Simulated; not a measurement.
# Hg2H2, HSE06: a self-consistent calculation at fixed positions

Program: an electronic-structure code (development build), plane waves with its own PAW datasets. The cell is a known structure type with other elements put in, at an estimated volume. It was generated, and needn't be a real material.

## Input

Lengths are in Å, energies in eV and positions fractional. Keys for the starting density, mixing and convergence are left out.

```yaml
crystal:
  lattice:
    - [0.0, 3.537306, 0.0]
    - [3.537306, 0.0, 0.0]
    - [1.768653, 1.768653, -5.267301]
  atoms:
    - { symbol: Hg, position: [0.111, 0.111, 0.778] }
    - { symbol: Hg, position: [0.889, 0.889, 0.222] }
    - { symbol: H, position: [0.323, 0.323, 0.354] }
    - { symbol: H, position: [0.677, 0.677, 0.646] }
kpoints:
  mp_grid: { grid: [4, 4, 2], shift: [0, 0, 0] }
magnetization:
  spin_polarized: false
scf:
  occupations: { method: fermi_dirac }
hamiltonian:
  pseudopotentials: { kind: paw }
  xc: hse06
basis:
  ecutwfc: 420
```

## Result

The hybrid ran on the mesh above. Its free energy and density were then corrected to a 5×5×4 mesh, by adding the change that a PBE run showed between the two meshes.

- Free energy: -27662.0918 eV per cell, -6915.5230 eV per atom (its zero depends on the PAW datasets)
- Valence electrons: 42
- k-points at the start of the run: 14
- Spin: not polarised

Electrons near each atom are the smooth valence density's integral over a sphere (radii in Å: Hg 1.40, H 0.66). The spheres may overlap, only waves up to 11 Å⁻¹ are summed, and the values aren't ionic charges.

| Atom | Electrons |
|---|---|
| Hg 1 | 18.66 |
| Hg 2 | 18.66 |
| H 3 | 0.54 |
| H 4 | 0.54 |

Long-wave Fourier components of the smooth valence density, as its integral over the cell times exp(-iG·r), in electrons:

| h k l | d, Å | Re | Im |
|---|---|---|---|
| 0 0 1 | 5.267 | 4.87 | 0.00 |
| 0 1 0 | 3.353 | 20.2 | 0.00 |
| 0 1 1 | 3.353 | 20.2 | 0.00 |
| 1 0 0 | 3.353 | 20.2 | 0.00 |
| 1 0 1 | 3.353 | 20.2 | 0.00 |
| 0 0 2 | 2.634 | -21.0 | 0.00 |
| 1 1 1 | 2.501 | 22.2 | 0.00 |
| 1 -1 0 | 2.501 | 22.2 | 0.00 |
| 0 1 2 | 2.492 | -9.21 | 0.00 |
| 0 1 -1 | 2.492 | -9.21 | 0.00 |
| 1 0 2 | 2.492 | -9.21 | 0.00 |
| 1 0 -1 | 2.492 | -9.21 | 0.00 |
| 1 1 0 | 2.259 | 2.74 | 0.00 |
| 1 1 2 | 2.259 | 2.74 | 0.00 |

This state isn't known to be the ground state.
